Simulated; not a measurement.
# Pb4As2O6Cl4, a composed functional: a self-consistent calculation at fixed positions

Program: an electronic-structure code (development build), plane waves with its own PAW datasets. The cell is disordered. It was generated, and needn't be a real material.

## Input

Lengths are in Å, energies in eV and positions fractional. Keys for the starting density, mixing and convergence are left out.

```yaml
crystal:
  lattice:
    - [6.520251, -1.090162, -0.104796]
    - [1.576898, 6.123988, -1.21022]
    - [0.3603, 0.624496, 8.140998]
  atoms:
    - { symbol: Pb, position: [0.189847, 0.433852, 0.490267] }
    - { symbol: Pb, position: [0.480372, 0.538378, 0.95216] }
    - { symbol: Pb, position: [0.450077, 0.949638, 0.242411] }
    - { symbol: Pb, position: [0.556645, 0.748078, 0.592523] }
    - { symbol: As, position: [0.046316, 0.70078, 0.832997] }
    - { symbol: As, position: [0.846944, 0.131265, 0.391553] }
    - { symbol: O, position: [0.815883, 0.014107, 0.747297] }
    - { symbol: O, position: [0.555243, 0.456989, 0.31193] }
    - { symbol: O, position: [0.13565, 0.074682, 0.779315] }
    - { symbol: O, position: [0.96686, 0.363213, 0.964054] }
    - { symbol: O, position: [0.517737, 0.18778, 0.605887] }
    - { symbol: O, position: [0.153994, 0.241611, 0.153435] }
    - { symbol: Cl, position: [0.479164, 0.065256, 0.891985] }
    - { symbol: Cl, position: [0.842777, 0.03575, 0.047257] }
    - { symbol: Cl, position: [0.095424, 0.639011, 0.174007] }
    - { symbol: Cl, position: [0.812957, 0.378411, 0.696818] }
kpoints:
  mp_grid: { grid: [3, 3, 3], shift: [0.0, 0.5, 0.0] }
magnetization:
  spin_polarized: false
scf:
  occupations: { method: fermi_dirac }
  lower_state_search: "off"
hamiltonian:
  pseudopotentials: { kind: paw }
  xc: { exchange: slater, correlation: pbe }
basis:
  ecutwfc: 420
```

## Result

- Free energy: -62857.8153 eV per cell, -3928.6135 eV per atom (its zero depends on the PAW datasets)
- Energy extrapolated to zero smearing: -62857.6121 eV per cell
- Valence electrons: 150
- k-points at the start of the run: 14
- Spin: not polarised

Electrons near each atom are the smooth valence density's integral over a sphere (radii in Å: Pb 1.40, As 1.40, O 0.95, Cl 1.28). The spheres may overlap, only waves up to 11 Å⁻¹ are summed, and the values aren't ionic charges.

| Atom | Electrons |
|---|---|
| Pb 1 | 11.76 |
| Pb 2 | 11.72 |
| Pb 3 | 11.75 |
| Pb 4 | 11.77 |
| As 5 | 13.39 |
| As 6 | 13.33 |
| O 7 | 5.20 |
| O 8 | 5.22 |
| O 9 | 5.13 |
| O 10 | 5.15 |
| O 11 | 5.24 |
| O 12 | 5.19 |
| Cl 13 | 5.96 |
| Cl 14 | 5.94 |
| Cl 15 | 5.99 |
| Cl 16 | 6.00 |

Long-wave Fourier components of the smooth valence density, as its integral over the cell times exp(-iG·r), in electrons:

| h k l | d, Å | Re | Im |
|---|---|---|---|
| 0 0 1 | 8.126 | 0.69 | 9.21 |
| 1 0 0 | 6.584 | -0.80 | 1.49 |
| 0 1 0 | 6.378 | 0.96 | -6.67 |
| 0 1 -1 | 5.296 | 9.08 | 13.9 |
| 1 0 1 | 5.178 | 3.00 | -0.49 |
| 1 0 -1 | 5.056 | 13.1 | -13.8 |
| 1 1 0 | 4.801 | 4.02 | 5.96 |
| 0 1 1 | 4.778 | -11.9 | 3.49 |
| 1 -1 0 | 4.388 | -9.29 | 24.5 |
| 1 1 -1 | 4.250 | 7.87 | 0.48 |
| 0 0 2 | 4.063 | -2.98 | 11.0 |
| 1 1 1 | 4.027 | -2.44 | 1.55 |
| 1 -1 1 | 4.013 | 13.0 | -12.9 |
| 1 -1 -1 | 3.725 | -10.8 | -18.2 |

This state isn't known to be the ground state.
